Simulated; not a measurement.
# Dy2Ru2As2O2, PBE: a self-consistent calculation at fixed positions

Program: an electronic-structure code (development build), plane waves with its own PAW datasets. The cell is a known structure type with other elements put in, then strained and with its atoms displaced. It was generated, and needn't be a real material.

## Input

Lengths are in Å, energies in eV and positions fractional. Keys for the starting density, mixing and convergence are left out.

```yaml
crystal:
  lattice:
    - [4.035227, -0.046969, -0.075337]
    - [-0.046969, 4.010627, 0.000784]
    - [-0.15064, 0.001568, 7.947512]
  atoms:
    - { symbol: Dy, position: [0.248106, 0.216084, 0.134357] }
    - { symbol: Dy, position: [0.744219, 0.757364, 0.868905] }
    - { symbol: Ru, position: [0.761726, 0.296154, 0.503136] }
    - { symbol: Ru, position: [0.241309, 0.755757, 0.500955] }
    - { symbol: As, position: [0.263127, 0.310333, 0.66544] }
    - { symbol: As, position: [0.723455, 0.730061, 0.354829] }
    - { symbol: O, position: [0.761045, 0.262905, 0.001932] }
    - { symbol: O, position: [0.232317, 0.767755, 0.987533] }
kpoints:
  mp_grid: { grid: [5, 5, 3], shift: [0.5, 0.5, 0.0] }
magnetization:
  spin_polarized: false
scf:
  occupations: { method: fermi_dirac }
  lower_state_search: "off"
hamiltonian:
  pseudopotentials: { kind: paw }
  xc: pbe
basis:
  ecutwfc: 420
```

## Result

- Free energy: -43815.3137 eV per cell, -5476.9142 eV per atom (its zero depends on the PAW datasets)
- Energy extrapolated to zero smearing: -43814.5763 eV per cell
- Valence electrons: 114
- k-points at the start of the run: 38
- Spin: not polarised

Electrons near each atom are the smooth valence density's integral over a sphere (radii in Å: Dy 1.40, Ru 1.40, As 1.40, O 0.95). The spheres may overlap, only waves up to 11 Å⁻¹ are summed, and the values aren't ionic charges.

| Atom | Electrons |
|---|---|
| Dy 1 | 18.01 |
| Dy 2 | 18.05 |
| Ru 3 | 15.72 |
| Ru 4 | 15.66 |
| As 5 | 14.68 |
| As 6 | 14.98 |
| O 7 | 5.70 |
| O 8 | 5.72 |

Long-wave Fourier components of the smooth valence density, as its integral over the cell times exp(-iG·r), in electrons:

| h k l | d, Å | Re | Im |
|---|---|---|---|
| 0 0 1 | 7.943 | -8.96 | 1.52 |
| 1 0 0 | 4.032 | -0.84 | -0.12 |
| 0 1 0 | 4.010 | -4.82 | 1.54 |
| 0 0 2 | 3.972 | 22.5 | 1.26 |
| 1 0 -1 | 3.651 | 3.25 | -1.07 |
| 0 1 -1 | 3.580 | 11.7 | 2.63 |
| 0 1 1 | 3.579 | 5.01 | -5.85 |
| 1 0 1 | 3.542 | -1.54 | -0.61 |
| 1 0 -2 | 2.884 | 44.2 | 4.31 |
| 1 -1 0 | 2.877 | 16.3 | -2.07 |
| 0 1 -2 | 2.822 | 41.4 | 2.59 |
| 0 1 2 | 2.821 | -42.4 | 2.90 |
| 1 1 0 | 2.811 | -15.4 | -4.82 |
| 1 0 2 | 2.778 | -37.4 | 1.42 |

This state isn't known to be the ground state.
